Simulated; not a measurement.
# CdNi3N, PBE0 with spin-orbit coupling: a self-consistent calculation at fixed positions

Program: an electronic-structure code (development build), plane waves with its own PAW datasets. The cell matches entry 1563188 of the Crystallography Open Database, at 1.029 times its volume per atom.

## Input

Lengths are in Å, energies in eV and positions fractional. Keys for the starting density, mixing and convergence are left out.

```yaml
crystal:
  lattice:
    - [3.884871, 0.0, 0.0]
    - [0.0, 3.884871, 0.0]
    - [0.0, 0.0, 3.884871]
  atoms:
    - { symbol: Cd, position: [0.0, 0.0, 0.0] }
    - { symbol: Ni, position: [0.0, 0.5, 0.5], spin: 2, spin_axis: [0.0, 0.0, 1.0] }
    - { symbol: Ni, position: [0.5, 0.0, 0.5], spin: 2, spin_axis: [0.0, 0.0, 1.0] }
    - { symbol: Ni, position: [0.5, 0.5, 0.0], spin: 2, spin_axis: [0.0, 0.0, 1.0] }
    - { symbol: "N", position: [0.5, 0.5, 0.5] }
kpoints:
  mp_grid: { grid: [5, 5, 5], shift: [0, 0, 0] }
magnetization:
  noncollinear: true
  spin_orbit: true
scf:
  occupations: { method: fermi_dirac, width: 0.0285 }
hamiltonian:
  pseudopotentials: { kind: paw_fr }
  xc: pbe0
basis:
  ecutwfc: 420
```

## Result

- Free energy: -26154.0537 eV per cell, -5230.8107 eV per atom (its zero depends on the PAW datasets)
- Energy extrapolated to zero smearing: -26154.0534 eV per cell
- Valence electrons: 79
- k-points at the start of the run: 18
- Spin: spinor wavefunctions
- Total spin moment of the cell: about (0.0, 0.0, 1.3) μB

Electrons near each atom are the smooth valence density's integral over a sphere (radii in Å: Cd 1.40, Ni 1.38, N 1.02). The spheres may overlap, only waves up to 11 Å⁻¹ are summed, and the values aren't ionic charges. The spin moments are the program's own, under a smooth weight round each atom that overlaps its neighbours', so an atom can show some of a neighbour's spin and they needn't add up to the total.

| Atom | Electrons | Spin moment (x, y, z), μB |
|---|---|---|
| Cd 1 | 18.90 | 0.00, 0.00, -0.03 |
| Ni 2 | 18.02 | 0.00, 0.00, 0.51 |
| Ni 3 | 18.02 | 0.00, 0.00, 0.51 |
| Ni 4 | 18.02 | 0.00, 0.00, 0.51 |
| N 5 | 5.07 | 0.00, 0.00, -0.06 |

Long-wave Fourier components of the smooth valence density, as its integral over the cell times exp(-iG·r), in electrons:

| h k l | d, Å | Re | Im |
|---|---|---|---|
| 0 0 1 | 3.885 | -3.49 | 0.00 |
| 0 1 0 | 3.885 | -3.48 | 0.00 |
| 1 0 0 | 3.885 | -3.48 | 0.00 |
| 0 1 1 | 2.747 | 2.64 | 0.00 |
| 0 1 -1 | 2.747 | 2.64 | 0.00 |
| 1 0 1 | 2.747 | 2.64 | 0.00 |
| 1 0 -1 | 2.747 | 2.64 | 0.00 |
| 1 1 0 | 2.747 | 2.65 | 0.00 |
| 1 -1 0 | 2.747 | 2.65 | 0.00 |
| 1 1 1 | 2.243 | 42.5 | 0.00 |
| 1 1 -1 | 2.243 | 42.5 | 0.00 |
| 1 -1 1 | 2.243 | 42.5 | 0.00 |
| 1 -1 -1 | 2.243 | 42.5 | 0.00 |
| 0 0 2 | 1.942 | 41.7 | 0.00 |

This state isn't known to be the ground state.
